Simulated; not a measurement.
# Sn8Sr2, PBE: a self-consistent calculation at fixed positions

Program: an electronic-structure code (development build), plane waves with its own PAW datasets. The cell matches entry 4312755 of the Crystallography Open Database, at 1.035 times its volume per atom.

## Input

Lengths are in Å, energies in eV and positions fractional. Keys for the starting density, mixing and convergence are left out.

```yaml
crystal:
  lattice:
    - [4.671482, 0.0, 0.0]
    - [2.335741, -8.786785, 0.0]
    - [0.0, 0.0, -7.142121]
  atoms:
    - { symbol: Sn, position: [0.19586, 0.60828, 0.95534] }
    - { symbol: Sn, position: [0.80414, 0.39172, 0.45534] }
    - { symbol: Sn, position: [0.80414, 0.39172, 0.04466] }
    - { symbol: Sn, position: [0.19586, 0.60828, 0.54466] }
    - { symbol: Sn, position: [0.5902, 0.8196, 0.75] }
    - { symbol: Sn, position: [0.4098, 0.1804, 0.25] }
    - { symbol: Sn, position: [0.0, 0.0, 0.0] }
    - { symbol: Sn, position: [0.0, 0.0, 0.5] }
    - { symbol: Sr, position: [0.38816, 0.22368, 0.75] }
    - { symbol: Sr, position: [0.61184, 0.77632, 0.25] }
kpoints:
  mp_grid: { grid: [4, 2, 3], shift: [0.5, 0.0, 0.0] }
magnetization:
  spin_polarized: false
scf:
  occupations: { method: fermi_dirac }
  lower_state_search: "off"
hamiltonian:
  pseudopotentials: { kind: paw }
  xc: pbe
basis:
  ecutwfc: 420
```

## Result

- Free energy: -55285.3815 eV per cell, -5528.5381 eV per atom (its zero depends on the PAW datasets)
- Energy extrapolated to zero smearing: -55285.2949 eV per cell
- Valence electrons: 132
- k-points at the start of the run: 8
- Spin: not polarised

Electrons near each atom are the smooth valence density's integral over a sphere (radii in Å: Sn 1.40, Sr 1.40). The spheres may overlap, only waves up to 11 Å⁻¹ are summed, and the values aren't ionic charges.

| Atom | Electrons |
|---|---|
| Sn 1 | 12.21 |
| Sn 2 | 12.21 |
| Sn 3 | 12.21 |
| Sn 4 | 12.21 |
| Sn 5 | 12.15 |
| Sn 6 | 12.15 |
| Sn 7 | 12.14 |
| Sn 8 | 12.14 |
| Sr 9 | 8.06 |
| Sr 10 | 8.06 |

Long-wave Fourier components of the smooth valence density, as its integral over the cell times exp(-iG·r), in electrons:

| h k l | d, Å | Re | Im |
|---|---|---|---|
| 0 1 0 | 8.787 | -0.50 | 0.00 |
| 0 1 1 | 5.542 | -14.3 | 0.00 |
| 0 1 -1 | 5.542 | 14.3 | 0.00 |
| 1 0 0 | 4.515 | 7.37 | 0.00 |
| 1 1 0 | 4.515 | 7.40 | 0.00 |
| 0 2 0 | 4.393 | 3.99 | 0.00 |
| 1 0 1 | 3.816 | 7.24 | 0.00 |
| 1 0 -1 | 3.816 | -7.24 | 0.00 |
| 1 1 1 | 3.816 | -7.24 | 0.00 |
| 1 1 -1 | 3.816 | 7.24 | 0.00 |
| 0 2 1 | 3.742 | -0.56 | 0.00 |
| 0 2 -1 | 3.742 | 0.56 | 0.00 |
| 1 2 0 | 3.652 | -5.20 | 0.00 |
| 1 -1 0 | 3.652 | -5.21 | 0.00 |

This state isn't known to be the ground state.
